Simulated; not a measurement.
# S2Sn, PBE with spin-orbit coupling: a self-consistent calculation at fixed positions

Program: an electronic-structure code (development build), plane waves with its own PAW datasets. The cell is a crystal's, with a point defect. It was generated, and needn't be a real material.

## Input

Lengths are in Å, energies in eV and positions fractional. Keys for the starting density, mixing and convergence are left out.

```yaml
crystal:
  lattice:
    - [1.857763, 3.13092, 0.02454]
    - [-1.776255, 3.083861, 0.007944]
    - [0.023648, 0.026725, 5.083996]
  atoms:
    - { symbol: S, position: [0.927014, 0.057082, 0.984466] }
    - { symbol: Sn, position: [0.638212, 0.673459, 0.327343] }
    - { symbol: S, position: [0.421389, 0.303497, 0.730796] }
kpoints:
  mp_grid: { grid: [6, 6, 4], shift: [0.0, 0.0, 0.0] }
magnetization:
  noncollinear: true
  spin_orbit: true
scf:
  occupations: { method: fermi_dirac }
hamiltonian:
  pseudopotentials: { kind: paw_fr }
  xc: pbe
basis:
  ecutwfc: 420
```

## Result

- Free energy: -7829.6168 eV per cell, -2609.8723 eV per atom (its zero depends on the PAW datasets)
- Energy extrapolated to zero smearing: -7829.5891 eV per cell
- Valence electrons: 26
- k-points at the start of the run: 76
- Spin: spinor wavefunctions, with every site's spin moment under 0.01 μB

Electrons near each atom are the smooth valence density's integral over a sphere (radii in Å: S 1.32, Sn 1.40). The spheres may overlap, only waves up to 11 Å⁻¹ are summed, and the values aren't ionic charges.

| Atom | Electrons |
|---|---|
| S 1 | 5.50 |
| Sn 2 | 12.18 |
| S 3 | 5.43 |

Long-wave Fourier components of the smooth valence density, as its integral over the cell times exp(-iG·r), in electrons:

| h k l | d, Å | Re | Im |
|---|---|---|---|
| 0 0 1 | 5.084 | -1.35 | -5.02 |
| 1 0 0 | 3.172 | -5.47 | 6.39 |
| 1 1 0 | 3.107 | -0.87 | -4.77 |
| 0 1 0 | 3.101 | -2.19 | 3.88 |
| 1 0 1 | 2.707 | 10.4 | 0.94 |
| 1 0 -1 | 2.675 | -1.52 | -4.07 |
| 1 1 1 | 2.663 | -4.64 | 5.39 |
| 0 1 -1 | 2.651 | -4.12 | -5.93 |
| 0 1 1 | 2.644 | 11.1 | -1.00 |
| 1 1 -1 | 2.639 | 11.1 | 0.80 |
| 0 0 2 | 2.542 | -3.89 | 5.55 |
| 1 0 2 | 1.996 | 0.02 | -3.91 |
| 1 1 2 | 1.977 | 6.12 | 0.58 |
| 1 0 -2 | 1.971 | 6.46 | 0.91 |

This state isn't known to be the ground state.
